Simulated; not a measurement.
# ScMn2As2, r2SCAN with spin-orbit coupling: a self-consistent calculation at fixed positions

Program: an electronic-structure code (development build), plane waves with its own PAW datasets. The cell is a known structure type with other elements put in, then strained and with its atoms displaced. It was generated, and needn't be a real material.

## Input

Lengths are in Å, energies in eV and positions fractional. Keys for the starting density, mixing and convergence are left out.

```yaml
crystal:
  lattice:
    - [4.119287, -0.16876, 0.100333]
    - [-2.205794, 3.623393, -0.235806]
    - [0.165054, -0.352633, 7.110246]
  atoms:
    - { symbol: Sc, position: [0.977086, 0.009558, 0.978713] }
    - { symbol: Mn, position: [0.23549, 0.687373, 0.607915], spin: 4.5, spin_axis: [0.02318, -0.04952, 0.9985] }
    - { symbol: Mn, position: [0.681172, 0.407912, 0.361576], spin: -4.5, spin_axis: [0.02318, -0.04952, 0.9985] }
    - { symbol: As, position: [0.288805, 0.646373, 0.260818] }
    - { symbol: As, position: [0.715747, 0.379168, 0.737557] }
kpoints:
  mp_grid: { grid: [5, 5, 3], shift: [0.5, 0.5, 0.0] }
magnetization:
  noncollinear: true
  spin_orbit: true
scf:
  occupations: { method: fermi_dirac }
hamiltonian:
  pseudopotentials: { kind: paw_fr }
  xc: r2scan
basis:
  ecutwfc: 500
```

## Result

- Free energy: -19670.4308 eV per cell, -3934.0862 eV per atom (its zero depends on the PAW datasets)
- Energy extrapolated to zero smearing: -19670.3802 eV per cell
- Valence electrons: 71
- k-points at the start of the run: 75
- Spin: spinor wavefunctions
- Total spin moment of the cell: about (0.0, 0.0, -0.6) μB

Electrons near each atom are the smooth valence density's integral over a sphere (radii in Å: Sc 1.40, Mn 1.40, As 1.40). The spheres may overlap, only waves up to 11 Å⁻¹ are summed, and the values aren't ionic charges. The spin moments are the program's own, under a smooth weight round each atom that overlaps its neighbours', so an atom can show some of a neighbour's spin and they needn't add up to the total.

| Atom | Electrons | Spin moment (x, y, z), μB |
|---|---|---|
| Sc 1 | 9.29 | 0.00, 0.01, -0.09 |
| Mn 2 | 14.70 | 0.08, -0.17, 3.35 |
| Mn 3 | 14.33 | -0.09, 0.18, -3.71 |
| As 4 | 14.45 | 0.00, 0.00, -0.07 |
| As 5 | 14.63 | 0.00, -0.01, 0.12 |

Long-wave Fourier components of the smooth valence density, as its integral over the cell times exp(-iG·r), in electrons:

| h k l | d, Å | Re | Im |
|---|---|---|---|
| 0 0 1 | 7.077 | -12.2 | -0.58 |
| 1 -1 0 | 3.674 | -18.6 | -7.35 |
| 0 0 2 | 3.539 | -14.8 | 1.76 |
| 0 1 0 | 3.517 | -21.7 | 5.07 |
| 1 0 0 | 3.431 | -1.66 | 0.08 |
| 1 -1 1 | 3.386 | 24.1 | 2.71 |
| 0 1 -1 | 3.282 | 11.8 | -8.39 |
| 1 -1 -1 | 3.149 | 9.24 | 8.99 |
| 1 0 -1 | 3.104 | 14.9 | -2.35 |
| 1 0 1 | 3.071 | 2.32 | 7.92 |
| 0 1 1 | 3.032 | 20.6 | -0.43 |
| 1 -1 2 | 2.670 | 23.8 | 13.0 |
| 0 1 -2 | 2.628 | 6.28 | 3.94 |
| 1 0 -2 | 2.480 | 24.4 | 0.63 |

This state isn't known to be the ground state.
